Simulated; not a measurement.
# Hg2, PBEsol with spin-orbit coupling: a self-consistent calculation at fixed positions

Program: an electronic-structure code (development build), plane waves with its own PAW datasets. The cell is a known structure type with other elements put in, then strained and with its atoms displaced. It was generated, and needn't be a real material.

## Input

Lengths are in Å, energies in eV and positions fractional. Keys for the starting density, mixing and convergence are left out.

```yaml
crystal:
  lattice:
    - [3.022236, -0.008389, -0.004345]
    - [1.503848, 2.620107, -0.016056]
    - [-0.008194, -0.030231, 5.691962]
  atoms:
    - { symbol: Hg, position: [0.737075, 0.659345, 0.234881] }
    - { symbol: Hg, position: [0.301109, 0.408803, 0.721426] }
kpoints:
  mp_grid: { grid: [7, 7, 3], shift: [0.0, 0.0, 0.0] }
magnetization:
  noncollinear: true
  spin_orbit: true
scf:
  occupations: { method: fermi_dirac }
hamiltonian:
  pseudopotentials: { kind: paw_fr }
  xc: pbesol
basis:
  ecutwfc: 420
```

## Result

- Free energy: -27415.6624 eV per cell, -13707.8312 eV per atom (its zero depends on the PAW datasets)
- Energy extrapolated to zero smearing: -27415.6479 eV per cell
- Valence electrons: 40
- k-points at the start of the run: 74
- Spin: spinor wavefunctions, with every site's spin moment under 0.01 μB

Electrons near each atom are the smooth valence density's integral over a sphere (radii in Å: Hg 1.40). The spheres may overlap, only waves up to 11 Å⁻¹ are summed, and the values aren't ionic charges.

| Atom | Electrons |
|---|---|
| Hg 1 | 18.56 |
| Hg 2 | 18.56 |

Long-wave Fourier components of the smooth valence density, as its integral over the cell times exp(-iG·r), in electrons:

| h k l | d, Å | Re | Im |
|---|---|---|---|
| 0 0 1 | 5.692 | -1.45 | -0.20 |
| 0 0 2 | 2.846 | -22.9 | -6.44 |
| 1 0 0 | 2.625 | -4.35 | 0.53 |
| 0 1 0 | 2.624 | -15.2 | 3.30 |
| 1 1 0 | 2.613 | -11.4 | 3.97 |
| 0 1 -1 | 2.393 | -12.6 | 4.62 |
| 1 0 1 | 2.386 | 19.5 | 0.34 |
| 1 1 -1 | 2.382 | 15.0 | -7.66 |
| 1 0 -1 | 2.381 | -18.5 | 4.87 |
| 0 1 1 | 2.373 | 14.4 | -1.11 |
| 1 1 1 | 2.368 | -15.5 | 3.10 |
| 0 1 -2 | 1.940 | 9.92 | -5.28 |
| 1 0 2 | 1.932 | 1.68 | 0.26 |
| 1 1 -2 | 1.932 | 5.77 | -4.02 |

This state isn't known to be the ground state.
